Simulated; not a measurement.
# H4Cl4O6Mo2, PBE: a self-consistent calculation at fixed positions

Program: an electronic-structure code (development build), plane waves with its own PAW datasets. The cell is strained, with displaced atoms. It was generated, and needn't be a real material.

## Input

Lengths are in Å, energies in eV and positions fractional. Keys for the starting density, mixing and convergence are left out.

```yaml
crystal:
  lattice:
    - [9.358335, 0.079426, -0.142659]
    - [0.033474, 3.907102, 0.067223]
    - [-0.106847, 0.119464, 6.811104]
  atoms:
    - { symbol: H, position: [0.116758, 0.214994, 0.037835] }
    - { symbol: H, position: [0.384123, 0.784268, 0.542464] }
    - { symbol: H, position: [0.88137, 0.221656, 0.040029] }
    - { symbol: H, position: [0.614118, 0.782989, 0.542193] }
    - { symbol: Cl, position: [0.24911, 0.22863, 0.198883] }
    - { symbol: Cl, position: [0.254586, 0.765103, 0.698092] }
    - { symbol: Cl, position: [0.751592, 0.230901, 0.192992] }
    - { symbol: Cl, position: [0.747956, 0.764363, 0.694009] }
    - { symbol: O, position: [0.99799, 0.75607, 0.207064] }
    - { symbol: O, position: [0.498455, 0.252732, 0.712222] }
    - { symbol: O, position: [0.99994, 0.277052, 0.490946] }
    - { symbol: O, position: [0.500905, 0.721863, 0.990326] }
    - { symbol: O, position: [0.999976, 0.253486, 0.918522] }
    - { symbol: O, position: [0.501915, 0.733885, 0.41701] }
    - { symbol: Mo, position: [0.000671, 0.319639, 0.249673] }
    - { symbol: Mo, position: [0.497188, 0.676711, 0.747622] }
kpoints:
  mp_grid: { grid: [2, 5, 3], shift: [0.5, 0.5, 0.5] }
magnetization:
  spin_polarized: false
scf:
  occupations: { method: fermi_dirac }
  lower_state_search: "off"
hamiltonian:
  pseudopotentials: { kind: paw }
  xc: pbe
basis:
  ecutwfc: 420
```

## Result

- Free energy: -17694.6698 eV per cell, -1105.9169 eV per atom (its zero depends on the PAW datasets)
- Energy extrapolated to zero smearing: -17694.6662 eV per cell
- Valence electrons: 96
- k-points at the start of the run: 15
- Spin: not polarised

Electrons near each atom are the smooth valence density's integral over a sphere (radii in Å: H 0.66, Cl 1.28, O 0.95, Mo 1.40). The spheres may overlap, only waves up to 11 Å⁻¹ are summed, and the values aren't ionic charges.

| Atom | Electrons |
|---|---|
| H 1 | 0.67 |
| H 2 | 0.67 |
| H 3 | 0.65 |
| H 4 | 0.69 |
| Cl 5 | 6.24 |
| Cl 6 | 6.27 |
| Cl 7 | 6.24 |
| Cl 8 | 6.25 |
| O 9 | 5.76 |
| O 10 | 5.80 |
| O 11 | 5.74 |
| O 12 | 5.71 |
| O 13 | 5.52 |
| O 14 | 5.50 |
| Mo 15 | 14.18 |
| Mo 16 | 14.31 |

Long-wave Fourier components of the smooth valence density, as its integral over the cell times exp(-iG·r), in electrons:

| h k l | d, Å | Re | Im |
|---|---|---|---|
| 1 0 0 | 9.354 | -0.19 | -0.13 |
| 0 0 1 | 6.806 | 0.08 | 0.06 |
| 1 0 -1 | 5.587 | 3.90 | 29.1 |
| 1 0 1 | 5.423 | 4.37 | -28.7 |
| 2 0 0 | 4.677 | 32.3 | 0.58 |
| 2 0 -1 | 3.912 | 0.58 | -0.03 |
| 0 1 0 | 3.905 | -7.88 | -0.06 |
| 2 0 1 | 3.799 | -0.50 | 0.07 |
| 1 1 0 | 3.627 | 0.78 | -27.8 |
| 1 -1 0 | 3.581 | 0.93 | 27.5 |
| 0 1 1 | 3.439 | -17.3 | -4.88 |
| 0 0 2 | 3.403 | -21.3 | -6.87 |
| 0 1 -1 | 3.337 | 17.6 | -3.69 |
| 1 0 -2 | 3.231 | -0.04 | 0.54 |

This state isn't known to be the ground state.
